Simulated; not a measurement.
# In3Tm, a composed functional: a self-consistent calculation at fixed positions

Program: an electronic-structure code (development build), plane waves with its own PAW datasets. The cell matches entry 2310954 of the Crystallography Open Database, at 1.028 times its volume per atom.

## Input

Lengths are in Å, energies in eV and positions fractional. Keys for the starting density, mixing and convergence are left out.

```yaml
crystal:
  lattice:
    - [4.60280023, 0.0, 0.0]
    - [0.0, 4.60280023, 0.0]
    - [0.0, 0.0, 4.60280023]
  atoms:
    - { symbol: In, position: [0.0, 0.5, 0.5] }
    - { symbol: In, position: [0.5, 0.0, 0.5] }
    - { symbol: In, position: [0.5, 0.5, 0.0] }
    - { symbol: Tm, position: [0.0, 0.0, 0.0], spin: 2.0 }
kpoints:
  mp_grid: { grid: [4, 4, 4], shift: [0, 0, 0] }
magnetization:
  spin_polarized: true
scf:
  occupations: { method: methfessel_paxton, width: 0.1989 }
hamiltonian:
  pseudopotentials: { kind: paw }
  xc:
    exchange: pbe
    correlation: pbe
    exx: { coeff: 0.272, omega: 0.162 }
basis:
  ecutwfc: 420
```

## Result

- Free energy: -29718.6366 eV per cell, -7429.6592 eV per atom (its zero depends on the PAW datasets)
- Energy extrapolated to zero smearing: -29718.6362 eV per cell
- Valence electrons: 62
- k-points at the start of the run: 10
- Spin: collinear
- Total spin moment of the cell: about 2.1 μB

Electrons near each atom are the smooth valence density's integral over a sphere (radii in Å: In 1.40, Tm 1.40). The spheres may overlap, only waves up to 11 Å⁻¹ are summed, and the values aren't ionic charges. The spin moments are the program's own, from other spheres that don't overlap.

| Atom | Electrons | Spin moment, μB |
|---|---|---|
| In 1 | 11.49 | 0.02 |
| In 2 | 11.49 | 0.00 |
| In 3 | 11.49 | 0.01 |
| Tm 4 | 20.58 | 2.05 |

Long-wave Fourier components of the smooth valence density, as its integral over the cell times exp(-iG·r), in electrons:

| h k l | d, Å | Re | Im |
|---|---|---|---|
| 0 0 1 | 4.603 | 8.87 | 0.00 |
| 0 1 0 | 4.603 | 8.86 | 0.00 |
| 1 0 0 | 4.603 | 8.87 | 0.00 |
| 0 1 1 | 3.255 | 8.05 | 0.00 |
| 0 1 -1 | 3.255 | 8.06 | 0.00 |
| 1 0 1 | 3.255 | 8.06 | 0.00 |
| 1 0 -1 | 3.255 | 8.06 | 0.00 |
| 1 1 0 | 3.255 | 8.06 | 0.00 |
| 1 -1 0 | 3.255 | 8.06 | 0.00 |
| 1 1 1 | 2.657 | 34.5 | 0.00 |
| 1 1 -1 | 2.657 | 34.5 | 0.00 |
| 1 -1 1 | 2.657 | 34.5 | 0.00 |
| 1 -1 -1 | 2.657 | 34.5 | 0.00 |
| 0 0 2 | 2.301 | 30.0 | 0.00 |

This state isn't known to be the ground state. An open f shell has many self-consistent states, and a run often ends in a higher one.
